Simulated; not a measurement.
# CrFe, PBE: a self-consistent calculation at fixed positions

Program: an electronic-structure code (development build), plane waves with its own PAW datasets. The cell is a known structure type with other elements put in, at an estimated volume. It was generated, and needn't be a real material.

## Input

Lengths are in Å, energies in eV and positions fractional. Keys for the starting density, mixing and convergence are left out.

```yaml
crystal:
  lattice:
    - [2.53204662, 0.0, 0.0]
    - [0.0, 2.53204662, 0.0]
    - [0.0, 0.0, 3.58085467]
  atoms:
    - { symbol: Cr, position: [0.0, 0.0, 0.0], spin: 2.21, spin_axis: [0.0, 0.0, 1.0] }
    - { symbol: Fe, position: [0.5, 0.5, 0.5], spin: 2.94, spin_axis: [0.86603, 0.0, 0.5] }
kpoints:
  mp_grid: { grid: [7, 7, 5], shift: [0.0, 0.0, 0.0] }
magnetization:
  noncollinear: true
  spin_orbit: false
scf:
  occupations: { method: gaussian, width: 0.2798 }
hamiltonian:
  pseudopotentials: { kind: paw }
  xc: pbe
basis:
  ecutwfc: 420
```

## Result

The moments were held by a constraint that the input above leaves out: spin_locking {"lock_directions": true}.

- Free energy: -7857.9830 eV per cell, -3928.9915 eV per atom (its zero depends on the PAW datasets)
- Energy extrapolated to zero smearing: -7857.9367 eV per cell
- Valence electrons: 30
- k-points at the start of the run: 30
- Spin: spinor wavefunctions
- Total spin moment of the cell: about (0.8, 0.0, 0.5) μB

Electrons near each atom are the smooth valence density's integral over a sphere (radii in Å: Cr 1.40, Fe 1.40). The spheres may overlap, only waves up to 11 Å⁻¹ are summed, and the values aren't ionic charges. The spin moments are the program's own, under a smooth weight round each atom that overlaps its neighbours', so an atom can show some of a neighbour's spin and they needn't add up to the total.

| Atom | Electrons | Spin moment (x, y, z), μB |
|---|---|---|
| Cr 1 | 13.86 | 0.01, 0.00, 0.01 |
| Fe 2 | 16.17 | 0.75, 0.00, 0.43 |

Long-wave Fourier components of the smooth valence density, as the integral over the cell of the density times exp(-iG·r), in electrons:

| h k l | d, Å | Re | Im |
|---|---|---|---|
| 0 0 1 | 3.581 | -2.09 | 0.00 |
| 0 1 0 | 2.532 | -2.00 | 0.00 |
| 1 0 0 | 2.532 | -2.00 | 0.00 |
| 0 1 1 | 2.067 | 15.4 | 0.00 |
| 0 1 -1 | 2.067 | 15.4 | 0.00 |
| 1 0 1 | 2.067 | 15.4 | 0.00 |
| 1 0 -1 | 2.067 | 15.4 | 0.00 |
| 1 1 0 | 1.790 | 13.1 | 0.00 |
| 1 -1 0 | 1.790 | 13.1 | 0.00 |
| 0 0 2 | 1.790 | 13.1 | 0.00 |
| 1 1 1 | 1.601 | -1.55 | 0.00 |
| 1 1 -1 | 1.601 | -1.55 | 0.00 |
| 1 -1 1 | 1.601 | -1.55 | 0.00 |
| 1 -1 -1 | 1.601 | -1.55 | 0.00 |
